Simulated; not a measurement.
# Tl2ZnCl4, r2SCAN: a self-consistent calculation at fixed positions

Program: an electronic-structure code (development build), plane waves with its own PAW datasets. The cell is a known structure type with other elements put in, then strained and with its atoms displaced. It was generated, and needn't be a real material.

## Input

Lengths are in Å, energies in eV and positions fractional. Keys for the starting density, mixing and convergence are left out.

```yaml
crystal:
  lattice:
    - [6.969068, -0.017418, -0.00044]
    - [-0.017418, 6.977398, -0.002554]
    - [-0.000278, -0.001612, 4.39414]
  atoms:
    - { symbol: Tl, position: [0.96923, 0.510609, 0.491726] }
    - { symbol: Tl, position: [0.482909, 0.993742, 0.527089] }
    - { symbol: Zn, position: [0.979471, 0.023495, 0.053388] }
    - { symbol: Cl, position: [0.206884, 0.222984, 0.993896] }
    - { symbol: Cl, position: [0.814443, 0.225603, 0.024088] }
    - { symbol: Cl, position: [0.774816, 0.798044, 0.010137] }
    - { symbol: Cl, position: [0.227882, 0.746463, 0.971276] }
kpoints:
  mp_grid: { grid: [3, 3, 4], shift: [0.5, 0.5, 0.5] }
magnetization:
  spin_polarized: false
scf:
  occupations: { method: fermi_dirac }
  lower_state_search: "off"
hamiltonian:
  pseudopotentials: { kind: paw }
  xc: r2scan
basis:
  ecutwfc: 500
```

## Result

- Free energy: -30582.5560 eV per cell, -4368.9366 eV per atom (its zero depends on the PAW datasets)
- Energy extrapolated to zero smearing: -30582.5560 eV per cell
- Valence electrons: 66
- k-points at the start of the run: 18
- Spin: not polarised

Electrons near each atom are the smooth valence density's integral over a sphere (radii in Å: Tl 1.40, Zn 1.40, Cl 1.28). The spheres may overlap, only waves up to 11 Å⁻¹ are summed, and the values aren't ionic charges.

| Atom | Electrons |
|---|---|
| Tl 1 | 11.13 |
| Tl 2 | 11.10 |
| Zn 3 | 12.41 |
| Cl 4 | 6.33 |
| Cl 5 | 6.64 |
| Cl 6 | 6.32 |
| Cl 7 | 6.20 |

Long-wave Fourier components of the smooth valence density, as its integral over the cell times exp(-iG·r), in electrons:

| h k l | d, Å | Re | Im |
|---|---|---|---|
| 0 1 0 | 6.977 | 14.5 | -0.51 |
| 1 0 0 | 6.969 | 16.6 | 1.98 |
| 1 -1 0 | 4.943 | -9.06 | 3.19 |
| 1 1 0 | 4.918 | -8.66 | -3.24 |
| 0 0 1 | 4.394 | 11.4 | -2.13 |
| 0 1 -1 | 3.720 | 13.0 | -0.94 |
| 1 0 -1 | 3.717 | 10.4 | 5.13 |
| 0 1 1 | 3.717 | 9.96 | -3.62 |
| 1 0 1 | 3.717 | 15.5 | -4.77 |
| 0 2 0 | 3.489 | 8.55 | -3.60 |
| 2 0 0 | 3.485 | 9.08 | 8.07 |
| 1 -1 1 | 3.285 | 24.6 | 3.38 |
| 1 -1 -1 | 3.283 | 22.2 | 11.3 |
| 1 1 -1 | 3.278 | 23.7 | 5.11 |

This state isn't known to be the ground state.
